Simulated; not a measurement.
# GeMn3, r2SCANh: a self-consistent calculation at fixed positions

Program: an electronic-structure code (development build), plane waves with its own PAW datasets. The cell matches entry 1533527 of the Crystallography Open Database, at 0.996 times its volume per atom.

## Input

Lengths are in Å, energies in eV and positions fractional. Keys for the starting density, mixing and convergence are left out.

```yaml
crystal:
  lattice:
    - [3.796229, 0.0, 0.0]
    - [0.0, 3.796229, 0.0]
    - [0.0, 0.0, 3.796229]
  atoms:
    - { symbol: Ge, position: [0.0, 0.0, 0.0] }
    - { symbol: Mn, position: [0.0, 0.5, 0.5], spin: 4.5 }
    - { symbol: Mn, position: [0.5, 0.0, 0.5], spin: -4.5 }
    - { symbol: Mn, position: [0.5, 0.5, 0.0], spin: 4.5 }
kpoints:
  mp_grid: { grid: [3, 3, 3], shift: [0, 0, 0] }
magnetization:
  spin_polarized: true
scf:
  occupations: { method: fermi_dirac }
hamiltonian:
  pseudopotentials: { kind: paw }
  xc: r2scanh
basis:
  ecutwfc: 500
```

## Result

The hybrid ran on the mesh above. Its free energy and density were then corrected to a 5×5×5 mesh, by adding the change that an r2SCAN run showed between the two meshes.

- Free energy: -16012.8771 eV per cell, -4003.2193 eV per atom (its zero depends on the PAW datasets)
- Valence electrons: 59
- k-points at the start of the run: 6
- Spin: collinear
- Total spin moment of the cell: about 4.9 μB

Electrons near each atom are the smooth valence density's integral over a sphere (radii in Å: Ge 1.40, Mn 1.40). The spheres may overlap, only waves up to 11 Å⁻¹ are summed, and the values aren't ionic charges. The spin moments are the program's own, from other spheres that don't overlap.

| Atom | Electrons | Spin moment, μB |
|---|---|---|
| Ge 1 | 13.39 | -0.01 |
| Mn 2 | 14.52 | 3.95 |
| Mn 3 | 14.61 | -3.72 |
| Mn 4 | 14.52 | 3.95 |

Long-wave Fourier components of the smooth valence density, as the integral over the cell of the density times exp(-iG·r), in electrons:

| h k l | d, Å | Re | Im |
|---|---|---|---|
| 0 0 1 | 3.796 | -0.85 | 0.00 |
| 0 1 0 | 3.796 | -0.75 | 0.00 |
| 1 0 0 | 3.796 | -0.85 | 0.00 |
| 0 1 1 | 2.684 | -0.50 | 0.00 |
| 0 1 -1 | 2.684 | -0.50 | 0.00 |
| 1 0 1 | 2.684 | -0.52 | 0.00 |
| 1 0 -1 | 2.684 | -0.52 | 0.00 |
| 1 1 0 | 2.684 | -0.50 | 0.00 |
| 1 -1 0 | 2.684 | -0.50 | 0.00 |
| 1 1 1 | 2.192 | 32.3 | 0.00 |
| 1 1 -1 | 2.192 | 32.3 | 0.00 |
| 1 -1 1 | 2.192 | 32.3 | 0.00 |
| 1 -1 -1 | 2.192 | 32.3 | 0.00 |
| 0 0 2 | 1.898 | 28.2 | 0.00 |

This state isn't known to be the ground state. The atoms' spin moments are those before the correction to the finer mesh.
